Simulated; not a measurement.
# Ag5Ba, PBE: a self-consistent calculation at fixed positions

Program: an electronic-structure code (development build), plane waves with its own PAW datasets. The cell matches entry 1509909 of the Crystallography Open Database, at 1.008 times its volume per atom.

## Input

Lengths are in Å, energies in eV and positions fractional. Keys for the starting density, mixing and convergence are left out.

```yaml
crystal:
  lattice:
    - [5.735974, 0.0, 0.0]
    - [-2.867987, 4.967504, 0.0]
    - [0.0, 0.0, 4.657972]
  atoms:
    - { symbol: Ag, position: [0.5, 0.0, 0.5] }
    - { symbol: Ag, position: [0.5, 0.5, 0.5] }
    - { symbol: Ag, position: [0.0, 0.5, 0.5] }
    - { symbol: Ba, position: [0.0, 0.0, 0.0] }
    - { symbol: Ag, position: [0.3333, 0.6667, 0.0] }
    - { symbol: Ag, position: [0.6666, 0.3333, 0.0] }
kpoints:
  mp_grid: { grid: [4, 4, 4], shift: [0.0, 0.0, 0.5] }
magnetization:
  spin_polarized: false
scf:
  occupations: { method: fermi_dirac }
  lower_state_search: "off"
hamiltonian:
  pseudopotentials: { kind: paw }
  xc: pbe
basis:
  ecutwfc: 420
```

## Result

- Free energy: -43903.2024 eV per cell, -7317.2004 eV per atom (its zero depends on the PAW datasets)
- Energy extrapolated to zero smearing: -43903.1384 eV per cell
- Valence electrons: 105
- k-points at the start of the run: 14
- Spin: not polarised

Electrons near each atom are the smooth valence density's integral over a sphere (radii in Å: Ag 1.40, Ba 1.40). The spheres may overlap, only waves up to 11 Å⁻¹ are summed, and the values aren't ionic charges.

| Atom | Electrons |
|---|---|
| Ag 1 | 18.09 |
| Ag 2 | 18.09 |
| Ag 3 | 18.09 |
| Ba 4 | 7.38 |
| Ag 5 | 18.10 |
| Ag 6 | 18.10 |

Long-wave Fourier components of the smooth valence density, as its integral over the cell times exp(-iG·r), in electrons:

| h k l | d, Å | Re | Im |
|---|---|---|---|
| 0 1 0 | 4.968 | -26.0 | 0.00 |
| 1 0 0 | 4.968 | -26.0 | -0.01 |
| 1 -1 0 | 4.968 | -26.0 | -0.01 |
| 0 0 1 | 4.658 | -9.73 | 0.00 |
| 0 1 1 | 3.398 | 4.21 | 0.00 |
| 0 1 -1 | 3.398 | 4.21 | 0.00 |
| 1 0 1 | 3.398 | 4.20 | 0.00 |
| 1 0 -1 | 3.398 | 4.20 | 0.00 |
| 1 -1 1 | 3.398 | 4.20 | 0.00 |
| 1 -1 -1 | 3.398 | 4.20 | 0.00 |
| 1 1 0 | 2.868 | 15.3 | 0.01 |
| 1 -2 0 | 2.868 | 15.3 | 0.01 |
| 2 -1 0 | 2.868 | 15.3 | 0.02 |
| 0 2 0 | 2.484 | 23.7 | 0.00 |

This state isn't known to be the ground state.
